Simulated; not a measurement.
# Se, r2SCAN: a self-consistent calculation at fixed positions

Program: an electronic-structure code (development build), plane waves with its own PAW datasets. The system is an isolated atom, molecule or cluster in a periodic box.

## Input

Lengths are in Å, energies in eV and positions fractional. Keys for the starting density, mixing and convergence are left out.

```yaml
crystal:
  lattice:
    - [11.479915, 0.0, 0.0]
    - [0.0, 9.23728, 0.0]
    - [0.0, 0.0, 10.100811]
  atoms:
    - { symbol: Se, position: [0.270943, 0.61858, 0.476282] }
kpoints:
  mp_grid: { grid: [1, 1, 1], shift: [0.0, 0.0, 0.0] }
magnetization:
  spin_polarized: false
scf:
  occupations: { method: fermi_dirac }
  lower_state_search: "off"
hamiltonian:
  pseudopotentials: { kind: paw }
  xc: r2scan
basis:
  ecutwfc: 500
```

## Result

- Free energy: -5474.6284 eV per cell, -5474.6284 eV per atom (its zero depends on the PAW datasets)
- Energy extrapolated to zero smearing: -5474.4374 eV per cell
- Valence electrons: 16
- k-points at the start of the run: 1
- Spin: not polarised

Electrons near each atom are the smooth valence density's integral over a sphere (radii in Å: Se 1.40). The spheres may overlap, only waves up to 11 Å⁻¹ are summed, and the values aren't ionic charges.

| Atom | Electrons |
|---|---|
| Se 1 | 14.46 |

Long-wave Fourier components of the smooth valence density, as its integral over the cell times exp(-iG·r), in electrons:

| h k l | d, Å | Re | Im |
|---|---|---|---|
| 1 0 0 | 11.480 | -2.03 | -15.3 |
| 0 0 1 | 10.101 | -15.2 | -2.28 |
| 0 1 0 | 9.237 | -11.2 | 10.3 |
| 1 0 1 | 7.583 | -0.26 | 14.8 |
| 1 0 -1 | 7.583 | 4.11 | 14.3 |
| 1 1 0 | 7.197 | 11.3 | 9.42 |
| 1 -1 0 | 7.197 | -8.48 | 12.1 |
| 0 1 1 | 6.817 | 12.1 | -8.20 |
| 0 1 -1 | 6.817 | 9.14 | -11.4 |
| 1 1 1 | 5.861 | -9.42 | -10.6 |
| 1 1 -1 | 5.861 | -12.1 | -7.34 |
| 1 -1 1 | 5.861 | 9.79 | -10.2 |
| 1 -1 -1 | 5.861 | 6.34 | -12.7 |
| 2 0 0 | 5.740 | -13.6 | 3.67 |

This state isn't known to be the ground state.
